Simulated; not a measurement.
# O4C4H2Li2, PBE: a self-consistent calculation at fixed positions

Program: an electronic-structure code (development build), plane waves with its own PAW datasets. The cell is strained, with displaced atoms. It was generated, and needn't be a real material.

## Input

Lengths are in Å, energies in eV and positions fractional. Keys for the starting density, mixing and convergence are left out.

```yaml
crystal:
  lattice:
    - [3.274526, -0.012835, 0.031153]
    - [0.930319, 4.665198, 0.043745]
    - [0.49373, 1.649304, 7.40997]
  atoms:
    - { symbol: O, position: [0.869765, 0.815675, 0.732044] }
    - { symbol: O, position: [0.103866, 0.166262, 0.27098] }
    - { symbol: O, position: [0.59786, 0.282513, 0.640277] }
    - { symbol: O, position: [0.415917, 0.712419, 0.362969] }
    - { symbol: C, position: [0.814976, 0.049868, 0.752627] }
    - { symbol: C, position: [0.181233, 0.930755, 0.257802] }
    - { symbol: C, position: [0.896704, 0.115904, 0.931185] }
    - { symbol: C, position: [0.068282, 0.889998, 0.064499] }
    - { symbol: H, position: [0.842541, 0.316384, 0.940143] }
    - { symbol: H, position: [0.145267, 0.672684, 0.045664] }
    - { symbol: Li, position: [0.412106, 0.670099, 0.630625] }
    - { symbol: Li, position: [0.559715, 0.31775, 0.369149] }
kpoints:
  mp_grid: { grid: [6, 4, 3], shift: [0.5, 0.5, 0.5] }
magnetization:
  spin_polarized: false
scf:
  occupations: { method: fermi_dirac }
  lower_state_search: "off"
hamiltonian:
  pseudopotentials: { kind: paw }
  xc: pbe
basis:
  ecutwfc: 420
```

## Result

- Free energy: -3715.0358 eV per cell, -309.5863 eV per atom (its zero depends on the PAW datasets)
- Energy extrapolated to zero smearing: -3715.0358 eV per cell
- Valence electrons: 48
- k-points at the start of the run: 36
- Spin: not polarised

Electrons near each atom are the smooth valence density's integral over a sphere (radii in Å: O 0.95, C 1.06, H 0.66, Li 1.40). The spheres may overlap, only waves up to 11 Å⁻¹ are summed, and the values aren't ionic charges.

| Atom | Electrons |
|---|---|
| O 1 | 6.20 |
| O 2 | 6.23 |
| O 3 | 5.89 |
| O 4 | 5.94 |
| C 5 | 5.90 |
| C 6 | 5.99 |
| C 7 | 4.74 |
| C 8 | 4.51 |
| H 9 | 1.07 |
| H 10 | 0.92 |
| Li 11 | 3.70 |
| Li 12 | 3.60 |

Long-wave Fourier components of the smooth valence density, as its integral over the cell times exp(-iG·r), in electrons:

| h k l | d, Å | Re | Im |
|---|---|---|---|
| 0 0 1 | 7.392 | -4.19 | 0.28 |
| 0 1 0 | 4.549 | 9.86 | 0.35 |
| 0 1 1 | 4.334 | 5.81 | -0.45 |
| 0 0 2 | 3.696 | -11.7 | 0.75 |
| 0 1 -1 | 3.536 | 5.61 | 0.30 |
| 0 1 2 | 3.249 | -5.99 | 0.20 |
| 1 0 0 | 3.212 | 2.55 | 1.17 |
| 1 0 1 | 2.979 | -2.81 | 0.20 |
| 1 0 -1 | 2.915 | 23.9 | 0.89 |
| 1 1 0 | 2.880 | 14.8 | 0.52 |
| 1 1 1 | 2.852 | -14.6 | -0.32 |
| 0 1 -2 | 2.597 | -4.24 | -0.61 |
| 1 1 -1 | 2.542 | 10.9 | 1.23 |
| 1 1 2 | 2.485 | 7.60 | 0.47 |

This state isn't known to be the ground state.
